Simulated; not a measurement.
# La4O12Co4, PBE +U: a self-consistent calculation at fixed positions

Program: an electronic-structure code (development build), plane waves with its own PAW datasets. The cell matches entry 1530874 of the Crystallography Open Database, at 1.048 times its volume per atom.

## Input

Lengths are in Å, energies in eV and positions fractional. Keys for the starting density, mixing and convergence are left out.

```yaml
crystal:
  lattice:
    - [5.42543809, 0.0, 0.0]
    - [5.26225648, 9.48947882, 0.0]
    - [2.63112824, 1.54954477, 4.48457921]
  atoms:
    - { symbol: La, position: [0.25, 0.125, 0.25] }
    - { symbol: La, position: [0.25, 0.625, 0.25] }
    - { symbol: La, position: [0.75, 0.375, 0.75] }
    - { symbol: La, position: [0.75, 0.875, 0.75] }
    - { symbol: O, position: [0.1978, 0.15105, 0.75] }
    - { symbol: O, position: [0.1978, 0.65105, 0.75] }
    - { symbol: O, position: [0.75, 0.0989, 0.3021] }
    - { symbol: O, position: [0.75, 0.5989, 0.3021] }
    - { symbol: O, position: [0.3021, 0.375, 0.1978] }
    - { symbol: O, position: [0.3021, 0.875, 0.1978] }
    - { symbol: O, position: [0.8022, 0.34895, 0.25] }
    - { symbol: O, position: [0.8022, 0.84895, 0.25] }
    - { symbol: O, position: [0.25, 0.4011, 0.6979] }
    - { symbol: O, position: [0.25, 0.9011, 0.6979] }
    - { symbol: O, position: [0.6979, 0.125, 0.8022] }
    - { symbol: O, position: [0.6979, 0.625, 0.8022] }
    - { symbol: Co, position: [0.0, 0.0, 0.0] }
    - { symbol: Co, position: [0.0, 0.5, 0.0] }
    - { symbol: Co, position: [0.5, 0.25, 0.5] }
    - { symbol: Co, position: [0.5, 0.75, 0.5] }
kpoints:
  mp_grid: { grid: [4, 2, 4], shift: [0.0, 0.5, 0.0] }
magnetization:
  spin_polarized: true
scf:
  occupations: { method: fermi_dirac }
hamiltonian:
  pseudopotentials: { kind: paw }
  xc: pbe
  hubbard:
    projectors: all-electron-ortho-atomic
    sites: [{ species: Co, l: d, u_eff: 4.76 }]
basis:
  ecutwfc: 420
```

## Result

- Free energy: -52319.8800 eV per cell, -2615.9940 eV per atom (its zero depends on the PAW datasets)
- Energy extrapolated to zero smearing: -52319.8339 eV per cell
- Valence electrons: 184
- k-points at the start of the run: 16
- Spin: collinear
- Total spin moment of the cell: about -8.0 μB

Electrons near each atom are the smooth valence density's integral over a sphere (radii in Å: La 1.40, O 0.95, Co 1.39). The spheres may overlap, only waves up to 11 Å⁻¹ are summed, and the values aren't ionic charges. The spin moments are the program's own, from other spheres that don't overlap.

| Atom | Electrons | Spin moment, μB |
|---|---|---|
| La 1 | 8.16 | -0.01 |
| La 2 | 8.16 | -0.01 |
| La 3 | 8.16 | -0.01 |
| La 4 | 8.16 | -0.01 |
| O 5 | 5.69 | 0.08 |
| O 6 | 5.69 | 0.08 |
| O 7 | 5.69 | 0.08 |
| O 8 | 5.69 | 0.08 |
| O 9 | 5.70 | 0.07 |
| O 10 | 5.70 | 0.07 |
| O 11 | 5.69 | 0.08 |
| O 12 | 5.69 | 0.08 |
| O 13 | 5.69 | 0.08 |
| O 14 | 5.69 | 0.08 |
| O 15 | 5.70 | 0.07 |
| O 16 | 5.70 | 0.07 |
| Co 17 | 17.44 | -2.05 |
| Co 18 | 17.44 | -2.05 |
| Co 19 | 17.44 | -2.05 |
| Co 20 | 17.44 | -2.05 |

Long-wave Fourier components of the smooth valence density, as its integral over the cell times exp(-iG·r), in electrons:

| h k l | d, Å | Re | Im |
|---|---|---|---|
| 1 0 0 | 4.485 | 0.04 | 0.00 |
| 1 2 0 | 3.864 | 50.4 | 0.00 |
| 1 0 1 | 3.864 | 50.4 | 0.00 |
| 0 2 1 | 3.864 | 50.4 | 0.00 |
| 1 -2 0 | 2.753 | 42.4 | 0.00 |
| 0 2 -1 | 2.753 | 42.3 | 0.00 |
| 1 0 -1 | 2.753 | 42.4 | 0.00 |
| 1 4 1 | 2.712 | 45.4 | 0.00 |
| 2 2 1 | 2.712 | 45.5 | 0.00 |
| 1 2 2 | 2.712 | 45.3 | 0.00 |
| 1 2 -1 | 2.346 | 0.12 | 0.00 |
| 1 -2 -1 | 2.346 | 0.16 | 0.00 |
| 1 4 0 | 2.333 | 18.3 | 0.00 |
| 0 4 1 | 2.333 | -18.4 | 0.00 |

This state isn't known to be the ground state.
